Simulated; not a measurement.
# P2Na6, PBE: a self-consistent calculation at fixed positions

Program: an electronic-structure code (development build), plane waves with its own PAW datasets. The cell is a known structure type with other elements put in, at an estimated volume. It was generated, and needn't be a real material.

## Input

Lengths are in Å, energies in eV and positions fractional. Keys for the starting density, mixing and convergence are left out.

```yaml
crystal:
  lattice:
    - [2.443803, 4.23279, 0.0]
    - [-2.443803, 4.23279, 0.0]
    - [0.0, 0.0, 8.631248]
  atoms:
    - { symbol: P, position: [0.3333, 0.3334, 0.25] }
    - { symbol: P, position: [0.6666, 0.6667, 0.75] }
    - { symbol: Na, position: [0.3333, 0.3334, 0.5833] }
    - { symbol: Na, position: [0.6666, 0.6667, 0.0833] }
    - { symbol: Na, position: [0.3333, 0.3334, 0.9167] }
    - { symbol: Na, position: [0.6667, 0.6667, 0.4167] }
    - { symbol: Na, position: [0.0, 0.0, 0.25] }
    - { symbol: Na, position: [0.0, 0.0, 0.75] }
kpoints:
  mp_grid: { grid: [4, 4, 2], shift: [0.0, 0.0, 0.0] }
magnetization:
  spin_polarized: false
scf:
  occupations: { method: fermi_dirac }
  lower_state_search: "off"
hamiltonian:
  pseudopotentials: { kind: paw }
  xc: pbe
basis:
  ecutwfc: 420
```

## Result

- Free energy: -10432.6100 eV per cell, -1304.0762 eV per atom (its zero depends on the PAW datasets)
- Energy extrapolated to zero smearing: -10432.6060 eV per cell
- Valence electrons: 64
- k-points at the start of the run: 20
- Spin: not polarised

Electrons near each atom are the smooth valence density's integral over a sphere (radii in Å: P 1.39, Na 1.40). The spheres may overlap, only waves up to 11 Å⁻¹ are summed, and the values aren't ionic charges.

| Atom | Electrons |
|---|---|
| P 1 | 4.35 |
| P 2 | 4.35 |
| Na 3 | 8.31 |
| Na 4 | 8.31 |
| Na 5 | 8.31 |
| Na 6 | 8.31 |
| Na 7 | 8.37 |
| Na 8 | 8.37 |

Long-wave Fourier components of the smooth valence density, as its integral over the cell times exp(-iG·r), in electrons:

| h k l | d, Å | Re | Im |
|---|---|---|---|
| 0 0 2 | 4.316 | -6.76 | 0.00 |
| 0 1 0 | 4.233 | -3.33 | 0.01 |
| 1 0 0 | 4.233 | -3.33 | 0.00 |
| 1 1 0 | 4.233 | -3.32 | 0.00 |
| 0 1 1 | 3.800 | 7.60 | 0.00 |
| 0 1 -1 | 3.800 | -7.60 | 0.00 |
| 1 0 1 | 3.800 | 7.60 | 0.00 |
| 1 0 -1 | 3.800 | -7.60 | 0.00 |
| 1 1 1 | 3.800 | -7.60 | 0.00 |
| 1 1 -1 | 3.800 | 7.60 | 0.00 |
| 0 1 2 | 3.022 | -18.3 | 0.00 |
| 0 1 -2 | 3.022 | -18.3 | 0.00 |
| 1 0 2 | 3.022 | -18.3 | 0.00 |
| 1 0 -2 | 3.022 | -18.3 | 0.00 |

This state isn't known to be the ground state.
